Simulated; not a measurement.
# TbB2Os2, a composed functional: a self-consistent calculation at fixed positions

Program: an electronic-structure code (development build), plane waves with its own PAW datasets. The cell is a known structure type with other elements put in, at an estimated volume. It was generated, and needn't be a real material.

## Input

Lengths are in Å, energies in eV and positions fractional. Keys for the starting density, mixing and convergence are left out.

```yaml
crystal:
  lattice:
    - [0.0, 3.9144997, 0.0]
    - [3.9144997, 0.0, 0.0]
    - [1.95724985, 1.95724985, -4.56617171]
  atoms:
    - { symbol: Tb, position: [0.0, 0.0, 0.0] }
    - { symbol: B, position: [0.375, 0.375, 0.25] }
    - { symbol: B, position: [0.625, 0.625, 0.75] }
    - { symbol: Os, position: [0.75, 0.25, 0.5] }
    - { symbol: Os, position: [0.25, 0.75, 0.5] }
kpoints:
  mp_grid: { grid: [5, 5, 4], shift: [0.5, 0.5, 0.5] }
magnetization:
  spin_polarized: false
scf:
  occupations: { method: gaussian, width: 0.047 }
  lower_state_search: "off"
hamiltonian:
  pseudopotentials: { kind: paw }
  xc:
    exchange: { pbe: { weight: 1.0, kappa: 0.921, mu: 0.2274 } }
    correlation: pbe
basis:
  ecutwfc: 420
```

## Result

- Free energy: -33064.5297 eV per cell, -6612.9059 eV per atom (its zero depends on the PAW datasets)
- Energy extrapolated to zero smearing: -33064.5027 eV per cell
- Valence electrons: 57
- k-points at the start of the run: 30
- Spin: not polarised

Electrons near each atom are the smooth valence density's integral over a sphere (radii in Å: Tb 1.40, B 1.15, Os 1.40). The spheres may overlap, only waves up to 11 Å⁻¹ are summed, and the values aren't ionic charges.

| Atom | Electrons |
|---|---|
| Tb 1 | 17.00 |
| B 2 | 2.87 |
| B 3 | 2.87 |
| Os 4 | 15.10 |
| Os 5 | 15.10 |

Long-wave Fourier components of the smooth valence density, as its integral over the cell times exp(-iG·r), in electrons:

| h k l | d, Å | Re | Im |
|---|---|---|---|
| 0 0 1 | 4.566 | -9.82 | 0.00 |
| 0 1 0 | 3.598 | 10.7 | 0.00 |
| 0 1 1 | 3.598 | 10.7 | 0.00 |
| 1 0 0 | 3.598 | 10.7 | 0.00 |
| 1 0 1 | 3.598 | 10.7 | 0.00 |
| 1 1 1 | 2.768 | -3.34 | 0.00 |
| 1 -1 0 | 2.768 | -3.35 | 0.00 |
| 0 1 2 | 2.403 | 10.8 | 0.00 |
| 0 1 -1 | 2.403 | 10.8 | 0.00 |
| 1 0 2 | 2.403 | 10.8 | 0.00 |
| 1 0 -1 | 2.403 | 10.8 | 0.00 |
| 1 1 0 | 2.367 | 22.8 | 0.00 |
| 1 1 2 | 2.367 | 22.8 | 0.00 |
| 1 -1 1 | 2.367 | 22.8 | 0.00 |

A later search on this cell and these settings reached a state 4.3 meV per atom lower, so the state above isn't the ground state.
